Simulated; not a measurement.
# Cs2Pt3Pd4, a composed functional: a self-consistent calculation at fixed positions

Program: an electronic-structure code (development build), plane waves with its own PAW datasets. The cell is a known structure type with other elements put in, at an estimated volume. It was generated, and needn't be a real material.

## Input

Lengths are in Å, energies in eV and positions fractional. Keys for the starting density, mixing and convergence are left out.

```yaml
crystal:
  lattice:
    - [-3.06474909, 5.19904154, 0.0]
    - [3.06474909, 0.0, 6.37889814]
    - [3.06474909, 5.19904154, 0.0]
  atoms:
    - { symbol: Cs, position: [0.343, 0.686, 0.657] }
    - { symbol: Cs, position: [0.657, 0.314, 0.343] }
    - { symbol: Pt, position: [0.0, 0.0, 0.0] }
    - { symbol: Pd, position: [0.29, 0.24, 0.05] }
    - { symbol: Pd, position: [0.95, 0.24, 0.71] }
    - { symbol: Pd, position: [0.71, 0.76, 0.95] }
    - { symbol: Pd, position: [0.05, 0.76, 0.29] }
    - { symbol: Pt, position: [0.0, 0.0, 0.5] }
    - { symbol: Pt, position: [0.5, 0.0, 0.0] }
kpoints:
  mp_grid: { grid: [4, 3, 4], shift: [0.0, 0.0, 0.0] }
magnetization:
  spin_polarized: false
scf:
  occupations: { method: fermi_dirac }
  lower_state_search: "off"
hamiltonian:
  pseudopotentials: { kind: paw }
  xc: { exchange: { pbe: 0.47, slater: 0.53 }, correlation: lyp }
basis:
  ecutwfc: 420
```

## Result

- Free energy: -75518.6811 eV per cell, -8390.9646 eV per atom (its zero depends on the PAW datasets)
- Energy extrapolated to zero smearing: -75518.6326 eV per cell
- Valence electrons: 144
- k-points at the start of the run: 17
- Spin: not polarised

Electrons near each atom are the smooth valence density's integral over a sphere (radii in Å: Cs 1.40, Pt 1.40, Pd 1.40). The spheres may overlap, only waves up to 11 Å⁻¹ are summed, and the values aren't ionic charges.

| Atom | Electrons |
|---|---|
| Cs 1 | 6.70 |
| Cs 2 | 6.70 |
| Pt 3 | 17.50 |
| Pd 4 | 17.78 |
| Pd 5 | 17.78 |
| Pd 6 | 17.78 |
| Pd 7 | 17.78 |
| Pt 8 | 17.56 |
| Pt 9 | 17.56 |

Long-wave Fourier components of the smooth valence density, as its integral over the cell times exp(-iG·r), in electrons:

| h k l | d, Å | Re | Im |
|---|---|---|---|
| 0 1 0 | 6.379 | 46.8 | 0.00 |
| 1 0 1 | 5.199 | -36.1 | 0.00 |
| 0 0 1 | 4.879 | 29.6 | 0.00 |
| 0 1 1 | 4.879 | 29.6 | 0.00 |
| 1 0 0 | 4.879 | 29.6 | 0.00 |
| 1 -1 0 | 4.879 | 29.6 | 0.00 |
| 1 1 1 | 4.030 | -18.9 | 0.00 |
| 1 -1 1 | 4.030 | -18.9 | 0.00 |
| 0 1 -1 | 3.312 | 3.44 | 0.00 |
| 0 2 1 | 3.312 | 3.44 | 0.00 |
| 1 1 0 | 3.312 | 3.44 | 0.00 |
| 1 -2 0 | 3.312 | 3.44 | 0.00 |
| 0 2 0 | 3.189 | -18.6 | 0.00 |
| 1 -1 -1 | 3.065 | 42.3 | 0.00 |

This state isn't known to be the ground state.
